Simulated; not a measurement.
# In16Ni4La4, PBE: a self-consistent calculation at fixed positions

Program: an electronic-structure code (development build), plane waves with its own PAW datasets. The cell is a slab in vacuum. It was generated, and needn't be a real material.

## Input

Lengths are in Å, energies in eV and positions fractional. Keys for the starting density, mixing and convergence are left out.

```yaml
crystal:
  lattice:
    - [7.587478, 0.0, 0.0]
    - [-0.069003, -11.141858, 0.0]
    - [0.0, 0.0, 23.59709285]
  atoms:
    - { symbol: In, position: [0.00962, 0.909171, 0.40026728] }
    - { symbol: In, position: [0.00696, 0.651024, 0.55230374] }
    - { symbol: In, position: [0.504021, 0.910561, 0.40089377] }
    - { symbol: In, position: [0.513878, 0.649339, 0.55225143] }
    - { symbol: Ni, position: [0.256337, 0.317477, 0.4289125] }
    - { symbol: Ni, position: [0.266769, 0.056926, 0.5829446] }
    - { symbol: Ni, position: [0.754606, 0.499432, 0.3736457] }
    - { symbol: Ni, position: [0.755863, 0.244114, 0.52396508] }
    - { symbol: In, position: [0.055152, 0.1389, 0.48900205] }
    - { symbol: In, position: [0.064205, 0.883432, 0.63978614] }
    - { symbol: In, position: [0.544637, 0.421552, 0.46723303] }
    - { symbol: In, position: [0.565055, 0.160305, 0.62011677] }
    - { symbol: In, position: [0.950865, 0.415268, 0.46881446] }
    - { symbol: In, position: [0.961418, 0.158247, 0.61957178] }
    - { symbol: In, position: [0.459485, 0.13943, 0.48774056] }
    - { symbol: In, position: [0.459516, 0.882856, 0.63954831] }
    - { symbol: La, position: [0.251419, 0.63251, 0.42091714] }
    - { symbol: La, position: [0.262625, 0.381484, 0.57344262] }
    - { symbol: La, position: [0.754256, 0.183208, 0.37687364] }
    - { symbol: La, position: [0.75408, 0.921183, 0.53031028] }
    - { symbol: In, position: [0.254192, 0.127205, 0.36021386] }
    - { symbol: In, position: [0.256991, 0.867893, 0.51201493] }
    - { symbol: In, position: [0.752169, 0.686217, 0.44383331] }
    - { symbol: In, position: [0.754182, 0.428912, 0.5941606] }
kpoints:
  mp_grid: { grid: [3, 2, 1], shift: [0.5, 0.0, 0.0] }
magnetization:
  spin_polarized: false
scf:
  occupations: { method: fermi_dirac }
  lower_state_search: "off"
hamiltonian:
  pseudopotentials: { kind: paw }
  xc: pbe
efield:
  axis: 3
  dipole_correction: true
basis:
  ecutwfc: 420
```

## Result

- Free energy: -137923.3379 eV per cell, -5746.8057 eV per atom (its zero depends on the PAW datasets)
- Energy extrapolated to zero smearing: -137923.0100 eV per cell
- Valence electrons: 324
- k-points at the start of the run: 4
- Spin: not polarised

Electrons near each atom are the smooth valence density's integral over a sphere (radii in Å: In 1.40, Ni 1.38, La 1.40). The spheres may overlap, only waves up to 11 Å⁻¹ are summed, and the values aren't ionic charges.

| Atom | Electrons |
|---|---|
| In 1 | 11.35 |
| In 2 | 11.36 |
| In 3 | 11.35 |
| In 4 | 11.37 |
| Ni 5 | 17.34 |
| Ni 6 | 17.44 |
| Ni 7 | 17.15 |
| Ni 8 | 17.49 |
| In 9 | 11.46 |
| In 10 | 11.35 |
| In 11 | 11.48 |
| In 12 | 11.42 |
| In 13 | 11.46 |
| In 14 | 11.40 |
| In 15 | 11.47 |
| In 16 | 11.36 |
| La 17 | 8.11 |
| La 18 | 8.12 |
| La 19 | 8.09 |
| La 20 | 8.16 |
| In 21 | 11.36 |
| In 22 | 11.42 |
| In 23 | 11.42 |
| In 24 | 11.36 |

Long-wave Fourier components of the smooth valence density, as its integral over the cell times exp(-iG·r), in electrons:

| h k l | d, Å | Re | Im |
|---|---|---|---|
| 0 0 1 | 23.597 | -274 | 2.73 |
| 0 0 2 | 11.799 | 154 | -2.90 |
| 0 1 0 | 11.142 | 24.6 | -39.3 |
| 0 1 1 | 10.075 | -18.0 | 56.1 |
| 0 1 -1 | 10.075 | -10.9 | 12.9 |
| 0 1 2 | 8.101 | -5.79 | -53.4 |
| 0 1 -2 | 8.101 | -9.32 | 7.86 |
| 0 0 3 | 7.866 | -28.8 | 0.59 |
| 1 0 0 | 7.587 | -2.39 | 0.00 |
| 1 0 1 | 7.223 | 7.43 | -0.93 |
| 1 0 -1 | 7.223 | -3.22 | 0.54 |
| 0 1 3 | 6.426 | 27.4 | 33.7 |
| 0 1 -3 | 6.426 | 19.8 | -13.5 |
| 1 0 2 | 6.382 | -7.69 | 1.56 |

This state isn't known to be the ground state.
